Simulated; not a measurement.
# Ca2V2F8, LDA: a self-consistent calculation at fixed positions

Program: an electronic-structure code (development build), plane waves with its own PAW datasets. The cell is a known structure type with other elements put in, at an estimated volume. It was generated, and needn't be a real material.

## Input

Lengths are in Å, energies in eV and positions fractional. Keys for the starting density, mixing and convergence are left out.

```yaml
crystal:
  lattice:
    - [-0.08775183, 0.0, 5.2532763]
    - [5.17770142, 0.0, 0.0]
    - [2.54497529, 5.53762686, 2.62663765]
  atoms:
    - { symbol: Ca, position: [0.3883, 0.6383, 0.2234], spin: 0.0 }
    - { symbol: Ca, position: [0.6117, 0.3617, 0.7766], spin: 0.0 }
    - { symbol: V, position: [0.8784, 0.1284, 0.2432], spin: 2.0 }
    - { symbol: V, position: [0.1216, 0.8716, 0.7568], spin: 2.0 }
    - { symbol: F, position: [0.2485, 0.9425, 0.927], spin: 0.0 }
    - { symbol: F, position: [0.8245, 0.6305, 0.927], spin: 0.0 }
    - { symbol: F, position: [0.7515, 0.0575, 0.073], spin: 0.0 }
    - { symbol: F, position: [0.1755, 0.3695, 0.073], spin: 0.0 }
    - { symbol: F, position: [0.6062, 0.2822, 0.4356], spin: 0.0 }
    - { symbol: F, position: [0.9582, 0.7822, 0.4356], spin: 0.0 }
    - { symbol: F, position: [0.3938, 0.7178, 0.5644], spin: 0.0 }
    - { symbol: F, position: [0.0418, 0.2178, 0.5644], spin: 0.0 }
kpoints:
  mp_grid: { grid: [4, 4, 3], shift: [0.0, 0.0, 0.0] }
magnetization:
  spin_polarized: true
scf:
  occupations: { method: fermi_dirac }
hamiltonian:
  pseudopotentials: { kind: paw }
  xc: lda
basis:
  ecutwfc: 420
```

## Result

- Free energy: -15624.8292 eV per cell, -1302.0691 eV per atom (its zero depends on the PAW datasets)
- Energy extrapolated to zero smearing: -15624.7226 eV per cell
- Valence electrons: 102
- k-points at the start of the run: 26
- Spin: collinear
- Total spin moment of the cell: about 5.8 μB

Electrons near each atom are the smooth valence density's integral over a sphere (radii in Å: Ca 1.40, V 1.40, F 0.96). The spheres may overlap, only waves up to 11 Å⁻¹ are summed, and the values aren't ionic charges. The spin moments are the program's own, from other spheres that don't overlap.

| Atom | Electrons | Spin moment, μB |
|---|---|---|
| Ca 1 | 8.47 | 0.07 |
| Ca 2 | 8.47 | 0.07 |
| V 3 | 14.36 | 1.60 |
| V 4 | 14.36 | 1.60 |
| F 5 | 6.85 | 0.03 |
| F 6 | 6.85 | 0.03 |
| F 7 | 6.85 | 0.03 |
| F 8 | 6.85 | 0.03 |
| F 9 | 6.71 | 0.03 |
| F 10 | 6.71 | 0.03 |
| F 11 | 6.71 | 0.03 |
| F 12 | 6.71 | 0.03 |

Long-wave Fourier components of the smooth valence density, as its integral over the cell times exp(-iG·r), in electrons:

| h k l | d, Å | Re | Im |
|---|---|---|---|
| 0 0 1 | 5.538 | 2.80 | 0.00 |
| 1 0 0 | 4.746 | 12.0 | 0.00 |
| 1 0 1 | 4.746 | 12.0 | 0.00 |
| 0 1 0 | 4.690 | 8.11 | 0.00 |
| 0 1 1 | 4.690 | -8.11 | 0.00 |
| 1 -1 1 | 3.087 | 29.7 | 0.00 |
| 1 -1 -1 | 3.087 | -29.7 | 0.00 |
| 1 1 0 | 3.052 | 29.5 | 0.00 |
| 1 1 2 | 3.052 | -29.5 | 0.00 |
| 1 0 2 | 3.021 | -6.99 | 0.00 |
| 1 0 -1 | 3.021 | -6.99 | 0.00 |
| 0 1 2 | 3.006 | -10.7 | 0.00 |
| 0 1 -1 | 3.006 | 10.7 | 0.00 |
| 0 0 2 | 2.769 | 1.45 | 0.00 |

This state isn't known to be the ground state.
